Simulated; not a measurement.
# RhAl2LiS, a composed functional: a self-consistent calculation at fixed positions

Program: an electronic-structure code (development build), plane waves with its own PAW datasets. The cell is a crystal's, with a point defect. It was generated, and needn't be a real material.

## Input

Lengths are in Å, energies in eV and positions fractional. Keys for the starting density, mixing and convergence are left out.

```yaml
crystal:
  lattice:
    - [0.084334, 3.348153, 3.270137]
    - [3.398849, 0.084316, 3.270156]
    - [3.385, 3.334322, 0.098165]
  atoms:
    - { symbol: Rh, position: [0.473641, 0.502346, 0.517262] }
    - { symbol: Al, position: [0.245351, 0.291765, 0.176942] }
    - { symbol: Al, position: [0.742547, 0.715954, 0.75041] }
    - { symbol: Li, position: [0.030615, 0.983379, 0.986027] }
    - { symbol: S, position: [0.649287, 0.080671, 0.388424] }
kpoints:
  mp_grid: { grid: [5, 5, 5], shift: [0.0, 0.0, 0.5] }
magnetization:
  spin_polarized: false
scf:
  occupations: { method: gaussian, width: 0.0756 }
  lower_state_search: "off"
hamiltonian:
  pseudopotentials: { kind: paw }
  xc: { exchange: { rpw86: 0.38, rpbe: 0.62 }, correlation: lyp }
basis:
  ecutwfc: 420
```

## Result

- Free energy: -8622.0161 eV per cell, -1724.4032 eV per atom (its zero depends on the PAW datasets)
- Energy extrapolated to zero smearing: -8622.0142 eV per cell
- Valence electrons: 32
- k-points at the start of the run: 63
- Spin: not polarised

Electrons near each atom are the smooth valence density's integral over a sphere (radii in Å: Rh 1.40, Al 1.40, Li 1.40, S 1.32). The spheres may overlap, only waves up to 11 Å⁻¹ are summed, and the values aren't ionic charges.

| Atom | Electrons |
|---|---|
| Rh 1 | 16.65 |
| Al 2 | 2.37 |
| Al 3 | 3.15 |
| Li 4 | 3.55 |
| S 5 | 6.54 |

Long-wave Fourier components of the smooth valence density, as its integral over the cell times exp(-iG·r), in electrons:

| h k l | d, Å | Re | Im |
|---|---|---|---|
| 1 1 1 | 3.900 | -7.87 | -3.08 |
| 1 0 0 | 3.771 | -12.5 | 0.45 |
| 0 1 0 | 3.769 | -7.83 | -1.27 |
| 0 0 1 | 3.746 | -12.7 | -0.61 |
| 0 1 1 | 3.348 | 8.99 | -2.11 |
| 1 0 1 | 3.297 | 15.1 | -0.78 |
| 1 1 0 | 3.219 | 11.5 | 4.64 |
| 1 1 2 | 2.374 | 8.44 | -0.21 |
| 1 2 1 | 2.355 | 10.9 | -1.12 |
| 2 1 1 | 2.338 | 9.96 | 3.11 |
| 1 -1 0 | 2.326 | 8.30 | 1.75 |
| 1 0 -1 | 2.287 | 9.17 | 0.16 |
| 0 1 -1 | 2.270 | 8.87 | 2.16 |
| 1 2 2 | 2.043 | -6.37 | 1.24 |

This state isn't known to be the ground state.
